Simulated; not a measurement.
# CsF6Nb, r2SCAN: a self-consistent calculation at fixed positions

Program: an electronic-structure code (development build), plane waves with its own PAW datasets. The cell is strained, with displaced atoms. It was generated, and needn't be a real material.

## Input

Lengths are in Å, energies in eV and positions fractional. Keys for the starting density, mixing and convergence are left out.

```yaml
crystal:
  lattice:
    - [3.954712, 2.241643, 2.69509]
    - [-3.898527, 2.118384, 2.716743]
    - [-0.078653, -4.463876, 2.792591]
  atoms:
    - { symbol: Cs, position: [0.996321, 0.992769, 0.01486] }
    - { symbol: F, position: [0.189492, 0.55994, 0.282932] }
    - { symbol: F, position: [0.322615, 0.213441, 0.58873] }
    - { symbol: F, position: [0.559008, 0.32575, 0.214696] }
    - { symbol: F, position: [0.777, 0.404317, 0.681394] }
    - { symbol: F, position: [0.693812, 0.80386, 0.404808] }
    - { symbol: F, position: [0.402464, 0.68914, 0.8146] }
    - { symbol: Nb, position: [0.486892, 0.501255, 0.535007] }
kpoints:
  mp_grid: { grid: [4, 4, 4], shift: [0.0, 0.0, 0.5] }
magnetization:
  spin_polarized: false
scf:
  occupations: { method: fermi_dirac }
  lower_state_search: "off"
hamiltonian:
  pseudopotentials: { kind: paw }
  xc: r2scan
basis:
  ecutwfc: 500
```

## Result

- Free energy: -15116.8038 eV per cell, -1889.6005 eV per atom (its zero depends on the PAW datasets)
- Energy extrapolated to zero smearing: -15116.8038 eV per cell
- Valence electrons: 64
- k-points at the start of the run: 32
- Spin: not polarised

Electrons near each atom are the smooth valence density's integral over a sphere (radii in Å: Cs 1.40, F 0.96, Nb 1.40). The spheres may overlap, only waves up to 11 Å⁻¹ are summed, and the values aren't ionic charges.

| Atom | Electrons |
|---|---|
| Cs 1 | 6.69 |
| F 2 | 6.73 |
| F 3 | 6.91 |
| F 4 | 6.76 |
| F 5 | 6.82 |
| F 6 | 6.74 |
| F 7 | 6.79 |
| Nb 8 | 12.97 |

Long-wave Fourier components of the smooth valence density, as the integral over the cell of the density times exp(-iG·r), in electrons:

| h k l | d, Å | Re | Im |
|---|---|---|---|
| 0 0 1 | 5.227 | -14.5 | 0.24 |
| 1 0 0 | 5.215 | -16.7 | -1.33 |
| 0 1 0 | 5.151 | -17.0 | -0.83 |
| 1 -1 0 | 3.925 | 12.9 | 0.63 |
| 1 0 -1 | 3.909 | 11.7 | 1.03 |
| 0 1 -1 | 3.805 | 9.92 | 3.19 |
| 0 1 1 | 3.547 | 11.5 | 1.51 |
| 1 0 1 | 3.507 | 11.8 | -4.11 |
| 1 1 0 | 3.450 | 11.4 | 3.39 |
| 1 -1 -1 | 3.182 | -9.54 | 1.57 |
| 1 -1 1 | 3.097 | -7.62 | 0.68 |
| 1 1 -1 | 3.050 | -8.01 | -4.53 |
| 1 1 1 | 2.734 | 21.6 | 2.87 |
| 0 0 2 | 2.613 | -4.75 | -2.91 |

This state isn't known to be the ground state.
